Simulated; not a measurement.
# Na3Cd2, PBE0: a self-consistent calculation at fixed positions

Program: an electronic-structure code (development build), plane waves with its own PAW datasets. The cell is a known structure type with other elements put in, at an estimated volume. It was generated, and needn't be a real material.

## Input

Lengths are in Å, energies in eV and positions fractional. Keys for the starting density, mixing and convergence are left out.

```yaml
crystal:
  lattice:
    - [8.243468, 0.0, 0.0]
    - [0.0, 6.838093, 0.0]
    - [0.0, 0.0, 5.558573]
  atoms:
    - { symbol: Na, position: [0.5, 0.0, 0.0] }
    - { symbol: Cd, position: [0.5, 0.5, 0.5] }
    - { symbol: Na, position: [0.0, 0.0, 0.5] }
    - { symbol: Cd, position: [0.5, 0.0, 0.5] }
    - { symbol: Na, position: [0.0, 0.0, 0.0] }
kpoints:
  mp_grid: { grid: [2, 2, 2], shift: [0, 0, 0] }
magnetization:
  spin_polarized: false
scf:
  occupations: { method: fermi_dirac, width: 0.035 }
hamiltonian:
  pseudopotentials: { kind: paw }
  xc: pbe0
basis:
  ecutwfc: 420
```

## Result

The hybrid ran on the mesh above. Its free energy and density were then corrected to a 3×3×3 mesh, by adding the change that a PBE run showed between the two meshes.

- Free energy: -20972.1169 eV per cell, -4194.4234 eV per atom (its zero depends on the PAW datasets)
- Valence electrons: 67
- k-points at the start of the run: 8
- Spin: not polarised

Electrons near each atom are the smooth valence density's integral over a sphere (radii in Å: Na 1.40, Cd 1.40). The spheres may overlap, only waves up to 11 Å⁻¹ are summed, and the values aren't ionic charges.

| Atom | Electrons |
|---|---|
| Na 1 | 8.26 |
| Cd 2 | 18.59 |
| Na 3 | 8.24 |
| Cd 4 | 18.65 |
| Na 5 | 8.23 |

Long-wave Fourier components of the smooth valence density, as its integral over the cell times exp(-iG·r), in electrons:

| h k l | d, Å | Re | Im |
|---|---|---|---|
| 1 0 0 | 8.243 | -29.2 | 0.00 |
| 0 1 0 | 6.838 | 24.7 | 0.00 |
| 0 0 1 | 5.559 | -27.3 | 0.00 |
| 1 1 0 | 5.263 | 7.83 | 0.00 |
| 1 -1 0 | 5.263 | 7.83 | 0.00 |
| 1 0 1 | 4.609 | 25.7 | 0.00 |
| 1 0 -1 | 4.609 | 25.7 | 0.00 |
| 0 1 1 | 4.313 | 7.40 | 0.00 |
| 0 1 -1 | 4.313 | 7.40 | 0.00 |
| 2 0 0 | 4.122 | 53.8 | 0.00 |
| 1 1 1 | 3.822 | -7.21 | 0.00 |
| 1 1 -1 | 3.822 | -7.21 | 0.00 |
| 1 -1 1 | 3.822 | -7.21 | 0.00 |
| 1 -1 -1 | 3.822 | -7.21 | 0.00 |

This state isn't known to be the ground state.
